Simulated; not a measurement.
# Bi4Se3, a composed functional: a self-consistent calculation at fixed positions

Program: an electronic-structure code (development build), plane waves with its own PAW datasets. The cell is a known structure type with other elements put in, at an estimated volume. It was generated, and needn't be a real material.

## Input

Lengths are in Å, energies in eV and positions fractional. Keys for the starting density, mixing and convergence are left out.

```yaml
crystal:
  lattice:
    - [2.119605, 3.671258, 0.0]
    - [-2.119605, 3.671258, 0.0]
    - [0.0, -2.447505, 13.344144]
  atoms:
    - { symbol: Bi, position: [0.142, 0.142, 0.426] }
    - { symbol: Bi, position: [0.858, 0.858, 0.574] }
    - { symbol: Bi, position: [0.287, 0.287, 0.861] }
    - { symbol: Bi, position: [0.713, 0.713, 0.139] }
    - { symbol: Se, position: [0.0, 0.0, 0.0] }
    - { symbol: Se, position: [0.426, 0.426, 0.278] }
    - { symbol: Se, position: [0.574, 0.574, 0.722] }
kpoints:
  mp_grid: { grid: [5, 5, 2], shift: [0.5, 0.5, 0.5] }
magnetization:
  spin_polarized: false
scf:
  occupations: { method: fermi_dirac, width: 0.0282 }
  lower_state_search: "off"
hamiltonian:
  pseudopotentials: { kind: paw }
  xc:
    exchange: { pbe: { weight: 1.0, kappa: 0.717, mu: 0.1764 } }
    correlation: pbe
basis:
  ecutwfc: 420
```

## Result

- Free energy: -65612.8556 eV per cell, -9373.2651 eV per atom (its zero depends on the PAW datasets)
- Energy extrapolated to zero smearing: -65612.8528 eV per cell
- Valence electrons: 108
- k-points at the start of the run: 15
- Spin: not polarised

Electrons near each atom are the smooth valence density's integral over a sphere (radii in Å: Bi 1.40, Se 1.40). The spheres may overlap, only waves up to 11 Å⁻¹ are summed, and the values aren't ionic charges.

| Atom | Electrons |
|---|---|
| Bi 1 | 12.76 |
| Bi 2 | 12.76 |
| Bi 3 | 12.62 |
| Bi 4 | 12.62 |
| Se 5 | 14.91 |
| Se 6 | 14.83 |
| Se 7 | 14.83 |

Long-wave Fourier components of the smooth valence density, as its integral over the cell times exp(-iG·r), in electrons:

| h k l | d, Å | Re | Im |
|---|---|---|---|
| 0 0 1 | 13.344 | 2.85 | 0.00 |
| 0 0 2 | 6.672 | -1.91 | 0.00 |
| 0 0 3 | 4.448 | 3.99 | 0.00 |
| 0 1 0 | 3.656 | -1.99 | 0.00 |
| 1 0 0 | 3.656 | -1.99 | 0.00 |
| 1 1 -1 | 3.656 | -1.99 | 0.00 |
| 0 1 -1 | 3.611 | 5.89 | 0.00 |
| 1 0 -1 | 3.611 | 5.89 | 0.00 |
| 1 1 0 | 3.611 | 5.88 | 0.00 |
| 0 1 1 | 3.447 | -0.63 | 0.00 |
| 1 0 1 | 3.447 | -0.63 | 0.00 |
| 1 1 -2 | 3.447 | -0.62 | 0.00 |
| 0 1 -2 | 3.337 | 7.17 | 0.00 |
| 1 0 -2 | 3.337 | 7.17 | 0.00 |

This state isn't known to be the ground state.
